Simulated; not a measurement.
# SbMn2Na3O6, PBE with spin-orbit coupling: a self-consistent calculation at fixed positions

Program: an electronic-structure code (development build), plane waves with its own PAW datasets. The cell is strained, with displaced atoms. It was generated, and needn't be a real material.

## Input

Lengths are in Å, energies in eV and positions fractional. Keys for the starting density, mixing and convergence are left out.

```yaml
crystal:
  lattice:
    - [2.742859, 4.845004, -0.001133]
    - [2.528916, -4.721163, -0.024955]
    - [1.80976, 0.028347, -5.623167]
  atoms:
    - { symbol: Sb, position: [0.999076, 0.004977, 0.998196] }
    - { symbol: Mn, position: [0.679716, 0.341443, 0.008644] }
    - { symbol: Mn, position: [0.335966, 0.673908, 0.98694] }
    - { symbol: Na, position: [0.492083, 0.48619, 0.486598] }
    - { symbol: Na, position: [0.830894, 0.167176, 0.508603] }
    - { symbol: Na, position: [0.173131, 0.834843, 0.497298] }
    - { symbol: O, position: [0.637243, 0.935518, 0.216545] }
    - { symbol: O, position: [0.071582, 0.378656, 0.78055] }
    - { symbol: O, position: [0.377647, 0.063054, 0.786164] }
    - { symbol: O, position: [0.944921, 0.643892, 0.204621] }
    - { symbol: O, position: [0.762994, 0.761212, 0.803555] }
    - { symbol: O, position: [0.254172, 0.250084, 0.20406] }
kpoints:
  mp_grid: { grid: [4, 4, 3], shift: [0.0, 0.0, 0.0] }
magnetization:
  noncollinear: true
  spin_orbit: true
scf:
  occupations: { method: fermi_dirac }
hamiltonian:
  pseudopotentials: { kind: paw_fr }
  xc: pbe
basis:
  ecutwfc: 420
```

## Result

- Free energy: -22148.0598 eV per cell, -1845.6717 eV per atom (its zero depends on the PAW datasets)
- Energy extrapolated to zero smearing: -22147.8837 eV per cell
- Valence electrons: 108
- k-points at the start of the run: 26
- Spin: spinor wavefunctions, with every site's spin moment under 0.01 μB

Electrons near each atom are the smooth valence density's integral over a sphere (radii in Å: Sb 1.40, Mn 1.40, Na 1.40, O 0.95). The spheres may overlap, only waves up to 11 Å⁻¹ are summed, and the values aren't ionic charges.

| Atom | Electrons |
|---|---|
| Sb 1 | 13.87 |
| Mn 2 | 14.34 |
| Mn 3 | 14.35 |
| Na 4 | 8.44 |
| Na 5 | 8.43 |
| Na 6 | 8.43 |
| O 7 | 5.66 |
| O 8 | 5.67 |
| O 9 | 5.64 |
| O 10 | 5.69 |
| O 11 | 5.70 |
| O 12 | 5.65 |

Long-wave Fourier components of the smooth valence density, as its integral over the cell times exp(-iG·r), in electrons:

| h k l | d, Å | Re | Im |
|---|---|---|---|
| 0 0 1 | 5.614 | 23.3 | 0.14 |
| 1 -1 0 | 4.779 | 1.33 | 0.13 |
| 1 0 0 | 4.520 | 1.96 | -0.02 |
| 0 1 0 | 4.355 | 1.81 | 0.07 |
| 1 0 1 | 4.126 | 2.93 | 2.17 |
| 0 1 1 | 4.012 | -0.41 | 2.10 |
| 1 -1 -1 | 3.649 | 1.65 | 1.60 |
| 1 -1 1 | 3.630 | -2.07 | -1.50 |
| 1 0 -1 | 3.122 | -2.01 | 0.58 |
| 0 1 -1 | 3.060 | -1.70 | 0.93 |
| 0 0 2 | 2.807 | 24.7 | 1.09 |
| 1 0 2 | 2.752 | -0.77 | -1.57 |
| 2 -1 0 | 2.745 | 5.41 | -0.15 |
| 0 1 2 | 2.722 | -7.41 | -1.01 |

A later search on this cell and these settings reached a state 315 meV per atom lower, so the state above isn't the ground state.
